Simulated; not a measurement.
# YbO6Ba2Fe, PBE +U: a self-consistent calculation at fixed positions

Program: an electronic-structure code (development build), plane waves with its own PAW datasets. The cell is a known structure type with other elements put in, at an estimated volume. It was generated, and needn't be a real material.

## Input

Lengths are in Å, energies in eV and positions fractional. Keys for the starting density, mixing and convergence are left out.

```yaml
crystal:
  lattice:
    - [2.96674771, 3.01736131, 4.23700386]
    - [2.96989407, -2.99667566, 4.23700386]
    - [5.98544891, 0.0, 0.0]
  atoms:
    - { symbol: Yb, position: [0.5, 0.5, 0.0] }
    - { symbol: O, position: [0.207, 0.749, 0.296] }
    - { symbol: O, position: [0.793, 0.251, 0.704] }
    - { symbol: O, position: [0.803, 0.247, 0.236] }
    - { symbol: O, position: [0.197, 0.753, 0.764] }
    - { symbol: Ba, position: [0.752, 0.74, 0.258] }
    - { symbol: Ba, position: [0.248, 0.26, 0.742] }
    - { symbol: Fe, position: [0.0, 0.0, 0.5] }
    - { symbol: O, position: [0.262, 0.188, 0.278] }
    - { symbol: O, position: [0.738, 0.812, 0.722] }
kpoints:
  mp_grid: { grid: [4, 4, 4], shift: [0.5, 0.0, 0.0] }
magnetization:
  spin_polarized: true
scf:
  occupations: { method: cold, width: 0.0102 }
hamiltonian:
  pseudopotentials: { kind: paw }
  xc: pbe
  hubbard:
    projectors: all-electron-ortho-atomic
    sites:
      - { species: Fe, l: d, u_eff: 4.36 }
      - { species: Yb, l: f, u_eff: 3.72 }
basis:
  ecutwfc: 420
```

## Result

- Free energy: -33583.2461 eV per cell, -3358.3246 eV per atom (its zero depends on the PAW datasets)
- Energy extrapolated to zero smearing: -33583.2461 eV per cell
- Valence electrons: 96
- k-points at the start of the run: 32
- Spin: collinear
- Total spin moment of the cell: about 4.0 μB

Electrons near each atom are the smooth valence density's integral over a sphere (radii in Å: Yb 1.40, O 0.95, Ba 1.40, Fe 1.40). The spheres may overlap, only waves up to 11 Å⁻¹ are summed, and the values aren't ionic charges. The spin moments are the program's own, from other spheres that don't overlap.

| Atom | Electrons | Spin moment, μB |
|---|---|---|
| Yb 1 | 21.97 | 0.85 |
| O 2 | 5.60 | -0.02 |
| O 3 | 5.60 | -0.02 |
| O 4 | 5.59 | -0.04 |
| O 5 | 5.59 | -0.04 |
| Ba 6 | 7.37 | 0.01 |
| Ba 7 | 7.37 | 0.01 |
| Fe 8 | 16.35 | 2.97 |
| O 9 | 5.60 | -0.02 |
| O 10 | 5.60 | -0.02 |

Long-wave Fourier components of the smooth valence density, as its integral over the cell times exp(-iG·r), in electrons:

| h k l | d, Å | Re | Im |
|---|---|---|---|
| 1 0 0 | 4.910 | -0.67 | 0.00 |
| 0 0 1 | 4.902 | 1.81 | 0.00 |
| 0 1 0 | 4.899 | -3.02 | 0.00 |
| 1 1 1 | 4.876 | 2.42 | 0.00 |
| 0 1 1 | 4.244 | -31.6 | 0.00 |
| 1 0 1 | 4.241 | -31.5 | 0.00 |
| 1 1 0 | 4.237 | 31.1 | 0.00 |
| 1 0 -1 | 3.007 | -25.8 | 0.00 |
| 1 -1 0 | 3.007 | 25.1 | 0.00 |
| 0 1 -1 | 3.001 | -26.1 | 0.00 |
| 2 1 1 | 2.994 | -26.2 | 0.00 |
| 1 1 2 | 2.993 | 25.5 | 0.00 |
| 1 2 1 | 2.990 | -26.1 | 0.00 |
| 1 -1 -1 | 2.565 | 7.85 | 0.00 |

This state isn't known to be the ground state.
